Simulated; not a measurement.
# Tl8PdGa2, LDA: a self-consistent calculation at fixed positions

Program: an electronic-structure code (development build), plane waves with its own PAW datasets. The cell is a known structure type with other elements put in, then strained and with its atoms displaced. It was generated, and needn't be a real material.

## Input

Lengths are in Å, energies in eV and positions fractional. Keys for the starting density, mixing and convergence are left out.

```yaml
crystal:
  lattice:
    - [6.371469, 3.995871, -0.044768]
    - [6.294246, -3.874719, -0.056754]
    - [0.619766, -0.005299, -6.963945]
  atoms:
    - { symbol: Tl, position: [0.33145, 0.893239, 0.852625] }
    - { symbol: Tl, position: [0.093994, 0.664625, 0.139135] }
    - { symbol: Tl, position: [0.67707, 0.09497, 0.153861] }
    - { symbol: Tl, position: [0.905922, 0.322751, 0.849441] }
    - { symbol: Tl, position: [0.382883, 0.392329, 0.713323] }
    - { symbol: Tl, position: [0.616803, 0.603453, 0.301898] }
    - { symbol: Pd, position: [0.996652, 0.005475, 0.988373] }
    - { symbol: Tl, position: [0.16651, 0.165298, 0.366301] }
    - { symbol: Tl, position: [0.828003, 0.840938, 0.627366] }
    - { symbol: Ga, position: [0.200791, 0.221072, 0.674913] }
    - { symbol: Ga, position: [0.791844, 0.785327, 0.331752] }
kpoints:
  mp_grid: { grid: [3, 3, 3], shift: [0.5, 0.5, 0.5] }
magnetization:
  spin_polarized: false
scf:
  occupations: { method: fermi_dirac, width: 0.0551 }
  lower_state_search: "off"
hamiltonian:
  pseudopotentials: { kind: paw }
  xc: lda
basis:
  ecutwfc: 420
```

## Result

- Free energy: -103419.9507 eV per cell, -9401.8137 eV per atom (its zero depends on the PAW datasets)
- Energy extrapolated to zero smearing: -103419.9168 eV per cell
- Valence electrons: 148
- k-points at the start of the run: 14
- Spin: not polarised

Electrons near each atom are the smooth valence density's integral over a sphere (radii in Å: Tl 1.40, Pd 1.40, Ga 1.40). The spheres may overlap, only waves up to 11 Å⁻¹ are summed, and the values aren't ionic charges.

| Atom | Electrons |
|---|---|
| Tl 1 | 11.46 |
| Tl 2 | 11.45 |
| Tl 3 | 11.49 |
| Tl 4 | 11.62 |
| Tl 5 | 11.35 |
| Tl 6 | 11.34 |
| Pd 7 | 17.89 |
| Tl 8 | 11.34 |
| Tl 9 | 11.40 |
| Ga 10 | 12.92 |
| Ga 11 | 13.01 |

Long-wave Fourier components of the smooth valence density, as its integral over the cell times exp(-iG·r), in electrons:

| h k l | d, Å | Re | Im |
|---|---|---|---|
| 0 0 1 | 6.959 | 10.7 | 1.66 |
| 1 0 0 | 6.735 | 25.5 | 0.96 |
| 0 1 0 | 6.617 | 22.5 | -0.88 |
| 1 1 0 | 6.303 | -6.19 | -0.08 |
| 1 0 1 | 4.962 | 38.9 | -0.43 |
| 0 1 1 | 4.929 | 36.6 | -0.07 |
| 1 1 1 | 4.914 | 42.4 | 2.24 |
| 1 0 -1 | 4.726 | -9.89 | -2.70 |
| 0 1 -1 | 4.672 | -8.95 | -1.27 |
| 1 1 -1 | 4.462 | 22.8 | -1.08 |
| 1 -1 0 | 3.935 | 38.2 | 3.72 |
| 2 1 0 | 3.737 | -13.8 | 0.31 |
| 1 2 0 | 3.677 | -11.7 | -0.52 |
| 0 0 2 | 3.479 | -21.6 | 3.52 |

This state isn't known to be the ground state.
